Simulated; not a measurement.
# Ir4YLi, PBE +U with spin-orbit coupling: a self-consistent calculation at fixed positions

Program: an electronic-structure code (development build), plane waves with its own PAW datasets. The cell is a known structure type with other elements put in, at an estimated volume. It was generated, and needn't be a real material.

## Input

Lengths are in Å, energies in eV and positions fractional. Keys for the starting density, mixing and convergence are left out.

```yaml
crystal:
  lattice:
    - [4.144478, 0.0, 0.0]
    - [-2.072239, 3.589224, 0.0]
    - [0.0, 0.0, 6.597292]
  atoms:
    - { symbol: Ir, position: [0.6667, 0.3333, 0.22249], spin: 1, spin_axis: [0.0, 0.0, 1.0] }
    - { symbol: Ir, position: [0.6666, 0.3333, 0.77751], spin: 1, spin_axis: [0.0, 0.0, 1.0] }
    - { symbol: Ir, position: [0.3333, 0.6667, 0.30839], spin: 1, spin_axis: [0.0, 0.0, 1.0] }
    - { symbol: Ir, position: [0.3334, 0.6667, 0.69161], spin: 1, spin_axis: [0.0, 0.0, 1.0] }
    - { symbol: "Y", position: [0.0, 0.0, 0.0] }
    - { symbol: Li, position: [0.0, 0.0, 0.5] }
kpoints:
  mp_grid: { grid: [5, 5, 3], shift: [0.0, 0.0, 0.5] }
magnetization:
  noncollinear: true
  spin_orbit: true
scf:
  occupations: { method: fermi_dirac }
hamiltonian:
  pseudopotentials: { kind: paw_fr }
  xc: pbe
  hubbard:
    projectors: all-electron-ortho-atomic
    sites: [{ species: Ir, l: d, u_eff: 2.36 }]
basis:
  ecutwfc: 420
```

## Result

- Free energy: -51915.5581 eV per cell, -8652.5930 eV per atom (its zero depends on the PAW datasets)
- Energy extrapolated to zero smearing: -51915.4708 eV per cell
- Valence electrons: 82
- k-points at the start of the run: 45
- Spin: spinor wavefunctions, with every site's spin moment under 0.01 μB

Electrons near each atom are the smooth valence density's integral over a sphere (radii in Å: Ir 1.40, Y 1.40, Li 1.40). The spheres may overlap, only waves up to 11 Å⁻¹ are summed, and the values aren't ionic charges.

| Atom | Electrons |
|---|---|
| Ir 1 | 16.30 |
| Ir 2 | 16.30 |
| Ir 3 | 16.27 |
| Ir 4 | 16.27 |
| Y 5 | 9.16 |
| Li 6 | 3.09 |

Eigenvalues of the Hubbard occupation matrices (spin and orbital together):

- Ir 1 5d: 0.71 0.71 0.77 0.77 0.77 0.77 0.86 0.86 0.89 0.89
- Ir 2 5d: 0.71 0.71 0.77 0.77 0.77 0.77 0.86 0.86 0.89 0.89
- Ir 3 5d: 0.74 0.75 0.75 0.75 0.77 0.77 0.86 0.86 0.86 0.86
- Ir 4 5d: 0.74 0.75 0.75 0.75 0.77 0.77 0.86 0.86 0.86 0.86

Long-wave Fourier components of the smooth valence density, as its integral over the cell times exp(-iG·r), in electrons:

| h k l | d, Å | Re | Im |
|---|---|---|---|
| 0 0 1 | 6.597 | 0.91 | 0.00 |
| 0 1 0 | 3.589 | -14.7 | -0.06 |
| 1 0 0 | 3.589 | -14.7 | 0.06 |
| 1 -1 0 | 3.589 | -14.7 | -0.06 |
| 0 0 2 | 3.299 | -28.6 | 0.00 |
| 0 1 1 | 3.153 | 5.54 | -9.58 |
| 0 1 -1 | 3.153 | 5.54 | -9.58 |
| 1 0 1 | 3.153 | 5.54 | 9.56 |
| 1 0 -1 | 3.153 | 5.54 | 9.58 |
| 1 -1 1 | 3.153 | 5.54 | -9.56 |
| 1 -1 -1 | 3.153 | 5.54 | -9.58 |
| 0 1 2 | 2.429 | 18.6 | 2.62 |
| 0 1 -2 | 2.429 | 18.6 | 2.62 |
| 1 0 2 | 2.429 | 18.7 | -2.62 |

This state isn't known to be the ground state.
